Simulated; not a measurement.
# Pt4Ca4Mn4, revPBE: a self-consistent calculation at fixed positions

Program: an electronic-structure code (development build), plane waves with its own PAW datasets. The cell is disordered. It was generated, and needn't be a real material.

## Input

Lengths are in Å, energies in eV and positions fractional. Keys for the starting density, mixing and convergence are left out.

```yaml
crystal:
  lattice:
    - [6.43452, 1.23546, 0.110406]
    - [-0.426216, 4.906913, -0.063361]
    - [-0.697084, 0.439024, 7.333454]
  atoms:
    - { symbol: Pt, position: [0.4305, 0.989173, 0.435569] }
    - { symbol: Pt, position: [0.847743, 0.014412, 0.8623] }
    - { symbol: Pt, position: [0.499001, 0.635643, 0.931945] }
    - { symbol: Pt, position: [0.167344, 0.831467, 0.072133] }
    - { symbol: Ca, position: [0.179015, 0.757252, 0.667267] }
    - { symbol: Ca, position: [0.669445, 0.570123, 0.299428] }
    - { symbol: Ca, position: [0.127942, 0.414721, 0.332096] }
    - { symbol: Ca, position: [0.530311, 0.11484, 0.089047] }
    - { symbol: Mn, position: [0.182819, 0.240453, 0.8478] }
    - { symbol: Mn, position: [0.496427, 0.321197, 0.673137] }
    - { symbol: Mn, position: [0.86296, 0.431161, 0.643033] }
    - { symbol: Mn, position: [0.889092, 0.516929, 0.990557] }
kpoints:
  mp_grid: { grid: [3, 4, 3], shift: [0.5, 0.0, 0.0] }
magnetization:
  spin_polarized: false
scf:
  occupations: { method: fermi_dirac }
  lower_state_search: "off"
hamiltonian:
  pseudopotentials: { kind: paw }
  xc: revpbe
basis:
  ecutwfc: 420
```

## Result

- Free energy: -73014.2655 eV per cell, -6084.5221 eV per atom (its zero depends on the PAW datasets)
- Energy extrapolated to zero smearing: -73013.9051 eV per cell
- Valence electrons: 172
- k-points at the start of the run: 19
- Spin: not polarised

Electrons near each atom are the smooth valence density's integral over a sphere (radii in Å: Pt 1.40, Ca 1.40, Mn 1.40). The spheres may overlap, only waves up to 11 Å⁻¹ are summed, and the values aren't ionic charges.

| Atom | Electrons |
|---|---|
| Pt 1 | 17.01 |
| Pt 2 | 17.06 |
| Pt 3 | 17.12 |
| Pt 4 | 17.07 |
| Ca 5 | 8.79 |
| Ca 6 | 8.70 |
| Ca 7 | 8.63 |
| Ca 8 | 8.85 |
| Mn 9 | 14.57 |
| Mn 10 | 14.45 |
| Mn 11 | 14.40 |
| Mn 12 | 14.59 |

Long-wave Fourier components of the smooth valence density, as its integral over the cell times exp(-iG·r), in electrons:

| h k l | d, Å | Re | Im |
|---|---|---|---|
| 0 0 1 | 7.350 | 28.2 | 28.2 |
| 1 0 0 | 6.502 | -4.99 | -6.15 |
| 1 0 -1 | 5.051 | 22.5 | -5.51 |
| 0 1 0 | 4.890 | -9.75 | -2.95 |
| 1 0 1 | 4.707 | 7.90 | 11.0 |
| 0 1 1 | 4.193 | 18.0 | 8.09 |
| 1 1 0 | 4.125 | -3.89 | -16.2 |
| 0 1 -1 | 3.960 | -15.9 | 20.4 |
| 1 -1 0 | 3.722 | -14.1 | -18.1 |
| 0 0 2 | 3.675 | 12.4 | 10.6 |
| 1 1 1 | 3.608 | 9.55 | 13.8 |
| 1 1 -1 | 3.586 | 21.1 | -13.4 |
| 1 -1 -1 | 3.445 | 21.4 | -5.77 |
| 1 0 -2 | 3.301 | -4.56 | 1.04 |

This state isn't known to be the ground state.
